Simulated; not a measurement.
# Ba4Zn2P4, PBE: a self-consistent calculation at fixed positions

Program: an electronic-structure code (development build), plane waves with its own PAW datasets. The cell is disordered. It was generated, and needn't be a real material.

## Input

Lengths are in Å, energies in eV and positions fractional. Keys for the starting density, mixing and convergence are left out.

```yaml
crystal:
  lattice:
    - [6.743826, -0.384365, -0.12855]
    - [-0.211092, 6.618475, -0.445351]
    - [-0.617301, -0.023766, 6.583741]
  atoms:
    - { symbol: Ba, position: [0.012655, 0.231657, 0.080293] }
    - { symbol: Ba, position: [0.353986, 0.236683, 0.564879] }
    - { symbol: Ba, position: [0.791443, 0.671156, 0.328177] }
    - { symbol: Ba, position: [0.272836, 0.749004, 0.06094] }
    - { symbol: Zn, position: [0.616228, 0.941815, 0.818637] }
    - { symbol: Zn, position: [0.281454, 0.757526, 0.578965] }
    - { symbol: P, position: [0.615677, 0.073841, 0.227624] }
    - { symbol: P, position: [0.651357, 0.474686, 0.898464] }
    - { symbol: P, position: [0.944415, 0.381803, 0.647134] }
    - { symbol: P, position: [0.971164, 0.898114, 0.732266] }
kpoints:
  mp_grid: { grid: [3, 3, 3], shift: [0.5, 0.5, 0.0] }
magnetization:
  spin_polarized: false
scf:
  occupations: { method: fermi_dirac }
  lower_state_search: "off"
hamiltonian:
  pseudopotentials: { kind: paw }
  xc: pbe
basis:
  ecutwfc: 420
```

## Result

- Free energy: -33461.4817 eV per cell, -3346.1482 eV per atom (its zero depends on the PAW datasets)
- Energy extrapolated to zero smearing: -33461.4001 eV per cell
- Valence electrons: 84
- k-points at the start of the run: 14
- Spin: not polarised

Electrons near each atom are the smooth valence density's integral over a sphere (radii in Å: Ba 1.40, Zn 1.40, P 1.39). The spheres may overlap, only waves up to 11 Å⁻¹ are summed, and the values aren't ionic charges.

| Atom | Electrons |
|---|---|
| Ba 1 | 7.44 |
| Ba 2 | 7.42 |
| Ba 3 | 7.43 |
| Ba 4 | 7.45 |
| Zn 5 | 11.07 |
| Zn 6 | 11.09 |
| P 7 | 4.28 |
| P 8 | 4.19 |
| P 9 | 4.14 |
| P 10 | 4.34 |

Long-wave Fourier components of the smooth valence density, as its integral over the cell times exp(-iG·r), in electrons:

| h k l | d, Å | Re | Im |
|---|---|---|---|
| 1 0 0 | 6.683 | -4.11 | -1.92 |
| 0 1 0 | 6.591 | 8.62 | 11.2 |
| 0 0 1 | 6.551 | -0.99 | 10.8 |
| 1 0 -1 | 4.983 | -1.03 | 15.2 |
| 1 -1 0 | 4.934 | -12.8 | 6.83 |
| 0 1 -1 | 4.839 | 7.02 | -10.5 |
| 1 1 0 | 4.484 | -2.53 | -3.51 |
| 0 1 1 | 4.475 | 0.74 | 3.22 |
| 1 0 1 | 4.423 | 3.69 | 3.10 |
| 1 -1 -1 | 3.998 | 4.10 | 14.5 |
| 1 1 -1 | 3.952 | 4.42 | -3.91 |
| 1 -1 1 | 3.887 | -5.31 | 4.82 |
| 1 1 1 | 3.491 | -2.95 | -3.11 |
| 2 0 0 | 3.341 | -8.34 | -0.93 |

This state isn't known to be the ground state.
